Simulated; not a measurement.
# Cd6Tm2, a composed functional: a self-consistent calculation at fixed positions

Program: an electronic-structure code (development build), plane waves with its own PAW datasets. The cell is strained, with displaced atoms. It was generated, and needn't be a real material.

## Input

Lengths are in Å, energies in eV and positions fractional. Keys for the starting density, mixing and convergence are left out.

```yaml
crystal:
  lattice:
    - [3.659473, 5.327311, 0.069181]
    - [3.668585, -5.333407, -0.123786]
    - [0.036861, -0.08715, -4.777158]
  atoms:
    - { symbol: Cd, position: [0.785471, 0.165205, 0.746684] }
    - { symbol: Cd, position: [0.166475, 0.831737, 0.240987] }
    - { symbol: Cd, position: [0.319026, 0.112619, 0.709086] }
    - { symbol: Cd, position: [0.65854, 0.873682, 0.302415] }
    - { symbol: Cd, position: [0.121601, 0.312019, 0.299147] }
    - { symbol: Cd, position: [0.859672, 0.679122, 0.745998] }
    - { symbol: Tm, position: [0.367547, 0.649779, 0.745463] }
    - { symbol: Tm, position: [0.619241, 0.346597, 0.259459] }
kpoints:
  mp_grid: { grid: [3, 3, 4], shift: [0.5, 0.5, 0.5] }
magnetization:
  spin_polarized: false
scf:
  occupations: { method: cold, width: 0.0626 }
  lower_state_search: "off"
hamiltonian:
  pseudopotentials: { kind: paw }
  xc: { exchange: rpw86, correlation: pbe }
basis:
  ecutwfc: 420
```

## Result

- Free energy: -75769.5745 eV per cell, -9471.1968 eV per atom (its zero depends on the PAW datasets)
- Energy extrapolated to zero smearing: -75769.6049 eV per cell
- Valence electrons: 166
- k-points at the start of the run: 18
- Spin: not polarised

Electrons near each atom are the smooth valence density's integral over a sphere (radii in Å: Cd 1.40, Tm 1.40). The spheres may overlap, only waves up to 11 Å⁻¹ are summed, and the values aren't ionic charges.

| Atom | Electrons |
|---|---|
| Cd 1 | 18.83 |
| Cd 2 | 18.81 |
| Cd 3 | 18.87 |
| Cd 4 | 18.87 |
| Cd 5 | 18.80 |
| Cd 6 | 18.81 |
| Tm 7 | 20.93 |
| Tm 8 | 20.93 |

Long-wave Fourier components of the smooth valence density, as its integral over the cell times exp(-iG·r), in electrons:

| h k l | d, Å | Re | Im |
|---|---|---|---|
| 0 1 0 | 6.041 | 5.77 | 0.63 |
| 1 0 0 | 6.034 | -8.84 | 0.99 |
| 1 -1 0 | 5.328 | -6.12 | -2.61 |
| 0 0 1 | 4.774 | -16.4 | 1.19 |
| 0 1 1 | 3.808 | -12.9 | 4.44 |
| 1 0 -1 | 3.759 | 1.73 | 3.30 |
| 1 0 1 | 3.729 | 2.77 | -1.49 |
| 0 1 -1 | 3.687 | 6.22 | 4.44 |
| 1 1 0 | 3.664 | 6.82 | 0.85 |
| 1 -1 -1 | 3.622 | -1.44 | -3.01 |
| 1 -1 1 | 3.493 | -6.28 | -7.64 |
| 1 -2 0 | 3.198 | -2.57 | -3.55 |
| 2 -1 0 | 3.195 | 0.35 | -6.09 |
| 0 2 0 | 3.021 | -40.2 | -1.35 |

This state isn't known to be the ground state.
